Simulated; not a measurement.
# CeIn3, r2SCAN: a self-consistent calculation at fixed positions

Program: an electronic-structure code (development build), plane waves with its own PAW datasets. The cell is strained, with displaced atoms. It was generated, and needn't be a real material.

## Input

Lengths are in Å, energies in eV and positions fractional. Keys for the starting density, mixing and convergence are left out.

```yaml
crystal:
  lattice:
    - [4.584762, 0.053035, -0.037383]
    - [0.053035, 4.744819, -0.059551]
    - [-0.037383, -0.059551, 4.503534]
  atoms:
    - { symbol: Ce, position: [0.009291, 0.982669, 0.000713] }
    - { symbol: In, position: [0.003695, 0.506982, 0.485818] }
    - { symbol: In, position: [0.495254, 0.005276, 0.484796] }
    - { symbol: In, position: [0.488389, 0.457488, 0.976486] }
kpoints:
  mp_grid: { grid: [4, 4, 4], shift: [0.0, 0.0, 0.0] }
magnetization:
  spin_polarized: false
scf:
  occupations: { method: fermi_dirac }
  lower_state_search: standard
hamiltonian:
  pseudopotentials: { kind: paw }
  xc: r2scan
basis:
  ecutwfc: 500
```

## Result

- Free energy: -23427.0539 eV per cell, -5856.7635 eV per atom (its zero depends on the PAW datasets)
- Energy extrapolated to zero smearing: -23426.9477 eV per cell
- Valence electrons: 51
- k-points at the start of the run: 36
- Spin: not polarised

Electrons near each atom are the smooth valence density's integral over a sphere (radii in Å: Ce 1.40, In 1.40). The spheres may overlap, only waves up to 11 Å⁻¹ are summed, and the values aren't ionic charges.

| Atom | Electrons |
|---|---|
| Ce 1 | 9.38 |
| In 2 | 11.52 |
| In 3 | 11.54 |
| In 4 | 11.52 |

Long-wave Fourier components of the smooth valence density, as its integral over the cell times exp(-iG·r), in electrons:

| h k l | d, Å | Re | Im |
|---|---|---|---|
| 0 1 0 | 4.743 | -1.94 | -1.71 |
| 1 0 0 | 4.583 | -2.33 | -1.72 |
| 0 0 1 | 4.502 | -2.41 | -0.42 |
| 1 1 0 | 3.333 | -3.44 | 3.59 |
| 0 1 -1 | 3.308 | -2.98 | -0.42 |
| 1 -1 0 | 3.260 | -3.24 | -3.10 |
| 1 0 -1 | 3.238 | -2.99 | 0.70 |
| 0 1 1 | 3.224 | -2.40 | -2.88 |
| 1 0 1 | 3.186 | -2.95 | -1.60 |
| 1 1 -1 | 2.718 | 24.1 | -0.24 |
| 1 -1 1 | 2.648 | 23.4 | 0.89 |
| 1 1 1 | 2.642 | 22.7 | 4.06 |
| 1 -1 -1 | 2.632 | 22.9 | -3.46 |
| 0 2 0 | 2.371 | 19.5 | 2.65 |

This state isn't known to be the ground state.
